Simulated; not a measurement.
# Rh2Cr4, PBE: a self-consistent calculation at fixed positions

Program: an electronic-structure code (development build), plane waves with its own PAW datasets. The cell is a known structure type with other elements put in, at an estimated volume. It was generated, and needn't be a real material.

## Input

Lengths are in Å, energies in eV and positions fractional. Keys for the starting density, mixing and convergence are left out.

```yaml
crystal:
  lattice:
    - [0.0, 3.400676, 3.400676]
    - [3.400676, 0.0, 3.400676]
    - [3.400676, 3.400676, 0.0]
  atoms:
    - { symbol: Rh, position: [0.0, 0.0, 0.0] }
    - { symbol: Rh, position: [0.25, 0.25, 0.25] }
    - { symbol: Cr, position: [0.625, 0.625, 0.625] }
    - { symbol: Cr, position: [0.125, 0.625, 0.625] }
    - { symbol: Cr, position: [0.625, 0.625, 0.125] }
    - { symbol: Cr, position: [0.625, 0.125, 0.625] }
kpoints:
  mp_grid: { grid: [5, 5, 5], shift: [0.0, 0.0, 0.0] }
magnetization:
  spin_polarized: false
scf:
  occupations: { method: fermi_dirac }
  lower_state_search: "off"
hamiltonian:
  pseudopotentials: { kind: paw }
  xc: pbe
basis:
  ecutwfc: 420
```

## Result

- Free energy: -26316.8485 eV per cell, -4386.1414 eV per atom (its zero depends on the PAW datasets)
- Energy extrapolated to zero smearing: -26316.7586 eV per cell
- Valence electrons: 90
- k-points at the start of the run: 10
- Spin: not polarised

Electrons near each atom are the smooth valence density's integral over a sphere (radii in Å: Rh 1.40, Cr 1.40). The spheres may overlap, only waves up to 11 Å⁻¹ are summed, and the values aren't ionic charges.

| Atom | Electrons |
|---|---|
| Rh 1 | 16.22 |
| Rh 2 | 16.22 |
| Cr 3 | 13.92 |
| Cr 4 | 13.92 |
| Cr 5 | 13.92 |
| Cr 6 | 13.92 |

Long-wave Fourier components of the smooth valence density, as its integral over the cell times exp(-iG·r), in electrons:

| h k l | d, Å | Re | Im |
|---|---|---|---|
| 0 0 1 | 3.927 | -2.63 | 2.63 |
| 0 1 0 | 3.927 | -2.63 | 2.63 |
| 1 0 0 | 3.927 | -2.63 | 2.63 |
| 1 1 1 | 3.927 | -2.63 | -2.63 |
| 0 1 -1 | 2.405 | 17.2 | 0.00 |
| 1 0 -1 | 2.405 | 17.2 | 0.00 |
| 1 1 2 | 2.405 | 17.2 | 0.00 |
| 1 2 1 | 2.405 | 17.2 | 0.00 |
| 1 -1 0 | 2.405 | 17.2 | 0.00 |
| 2 1 1 | 2.405 | 17.2 | 0.00 |
| 0 1 2 | 2.051 | 16.3 | 16.3 |
| 0 2 1 | 2.051 | 16.3 | 16.3 |
| 1 0 2 | 2.051 | 16.3 | 16.3 |
| 1 1 -1 | 2.051 | 16.3 | -16.3 |

This state isn't known to be the ground state.
